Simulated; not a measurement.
# Ca4Au4Pb2, r2SCAN: a self-consistent calculation at fixed positions

Program: an electronic-structure code (development build), plane waves with its own PAW datasets. The cell is strained, with displaced atoms. It was generated, and needn't be a real material.

## Input

Lengths are in Å, energies in eV and positions fractional. Keys for the starting density, mixing and convergence are left out.

```yaml
crystal:
  lattice:
    - [8.187902, 0.009148, 0.010346]
    - [0.009148, 8.130771, 0.022956]
    - [0.004924, 0.010925, 3.91868]
  atoms:
    - { symbol: Ca, position: [0.178015, 0.661187, 0.541313] }
    - { symbol: Ca, position: [0.289215, 0.183654, 0.485072] }
    - { symbol: Ca, position: [0.838838, 0.316006, 0.497985] }
    - { symbol: Ca, position: [0.71488, 0.842773, 0.555168] }
    - { symbol: Au, position: [0.637123, 0.166336, 0.03054] }
    - { symbol: Au, position: [0.853822, 0.639826, 0.028524] }
    - { symbol: Au, position: [0.384138, 0.875478, 0.005546] }
    - { symbol: Au, position: [0.103065, 0.392573, 0.031871] }
    - { symbol: Pb, position: [0.01074, 0.009786, 0.996629] }
    - { symbol: Pb, position: [0.471077, 0.505079, 0.993048] }
kpoints:
  mp_grid: { grid: [3, 3, 5], shift: [0.0, 0.5, 0.0] }
magnetization:
  spin_polarized: false
scf:
  occupations: { method: fermi_dirac, width: 0.034 }
  lower_state_search: "off"
hamiltonian:
  pseudopotentials: { kind: paw }
  xc: r2scan
basis:
  ecutwfc: 500
```

## Result

- Free energy: -83788.8546 eV per cell, -8378.8855 eV per atom (its zero depends on the PAW datasets)
- Energy extrapolated to zero smearing: -83788.8437 eV per cell
- Valence electrons: 144
- k-points at the start of the run: 23
- Spin: not polarised

Electrons near each atom are the smooth valence density's integral over a sphere (radii in Å: Ca 1.40, Au 1.40, Pb 1.40). The spheres may overlap, only waves up to 11 Å⁻¹ are summed, and the values aren't ionic charges.

| Atom | Electrons |
|---|---|
| Ca 1 | 8.41 |
| Ca 2 | 8.40 |
| Ca 3 | 8.48 |
| Ca 4 | 8.44 |
| Au 5 | 17.85 |
| Au 6 | 17.89 |
| Au 7 | 17.81 |
| Au 8 | 17.95 |
| Pb 9 | 12.06 |
| Pb 10 | 12.00 |

Long-wave Fourier components of the smooth valence density, as its integral over the cell times exp(-iG·r), in electrons:

| h k l | d, Å | Re | Im |
|---|---|---|---|
| 1 0 0 | 8.188 | 4.88 | 1.52 |
| 0 1 0 | 8.131 | -3.47 | -1.96 |
| 1 1 0 | 5.776 | -12.5 | -0.14 |
| 1 -1 0 | 5.763 | -14.4 | 3.08 |
| 2 0 0 | 4.094 | -1.40 | 3.36 |
| 0 2 0 | 4.065 | -2.35 | 0.16 |
| 0 0 1 | 3.919 | 48.9 | -4.69 |
| 2 1 0 | 3.660 | -27.4 | -2.52 |
| 2 -1 0 | 3.653 | 22.8 | 3.34 |
| 1 2 0 | 3.644 | 20.2 | -11.4 |
| 1 -2 0 | 3.638 | -13.5 | -10.0 |
| 1 0 1 | 3.538 | -2.34 | 0.50 |
| 0 1 1 | 3.538 | -8.08 | 3.09 |
| 1 0 -1 | 3.531 | -4.05 | 3.33 |

This state isn't known to be the ground state.
